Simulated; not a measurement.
# Zr2N, r2SCAN: a self-consistent calculation at fixed positions

Program: an electronic-structure code (development build), plane waves with its own PAW datasets. The cell is a known structure type with other elements put in, then strained and with its atoms displaced. It was generated, and needn't be a real material.

## Input

Lengths are in Å, energies in eV and positions fractional. Keys for the starting density, mixing and convergence are left out.

```yaml
crystal:
  lattice:
    - [-0.038764, 2.770764, -0.03164]
    - [2.891116, -0.038764, 0.045908]
    - [1.343722, 1.422827, -5.154231]
  atoms:
    - { symbol: Zr, position: [0.34748, 0.321553, 0.333618] }
    - { symbol: Zr, position: [0.631782, 0.631404, 0.69355] }
    - { symbol: "N", position: [0.998079, 0.981573, 0.999142] }
kpoints:
  mp_grid: { grid: [7, 6, 4], shift: [0.5, 0.0, 0.5] }
magnetization:
  spin_polarized: false
scf:
  occupations: { method: fermi_dirac, width: 0.0297 }
  lower_state_search: "off"
hamiltonian:
  pseudopotentials: { kind: paw }
  xc: r2scan
basis:
  ecutwfc: 500
```

## Result

- Free energy: -8773.1784 eV per cell, -2924.3928 eV per atom (its zero depends on the PAW datasets)
- Energy extrapolated to zero smearing: -8773.1739 eV per cell
- Valence electrons: 29
- k-points at the start of the run: 84
- Spin: not polarised

Electrons near each atom are the smooth valence density's integral over a sphere (radii in Å: Zr 1.40, N 1.02). The spheres may overlap, only waves up to 11 Å⁻¹ are summed, and the values aren't ionic charges.

| Atom | Electrons |
|---|---|
| Zr 1 | 10.58 |
| Zr 2 | 10.61 |
| N 3 | 4.68 |

Long-wave Fourier components of the smooth valence density, as its integral over the cell times exp(-iG·r), in electrons:

| h k l | d, Å | Re | Im |
|---|---|---|---|
| 0 0 1 | 5.159 | -3.48 | 0.70 |
| 0 1 0 | 2.805 | -2.88 | -0.52 |
| 0 1 1 | 2.760 | -2.30 | 0.03 |
| 1 0 1 | 2.689 | -1.42 | 0.13 |
| 1 0 0 | 2.660 | -3.32 | -0.37 |
| 0 0 2 | 2.579 | -2.99 | 1.10 |
| 0 1 -1 | 2.247 | 10.1 | 2.07 |
| 1 0 2 | 2.180 | 9.79 | -0.73 |
| 0 1 2 | 2.179 | 9.79 | 0.13 |
| 1 0 -1 | 2.134 | 9.13 | 1.05 |
| 1 -1 0 | 2.027 | 8.32 | -0.74 |
| 1 1 1 | 1.973 | 7.84 | 1.02 |
| 1 -1 1 | 1.911 | -0.85 | 0.27 |
| 1 -1 -1 | 1.862 | -0.05 | -0.18 |

This state isn't known to be the ground state.
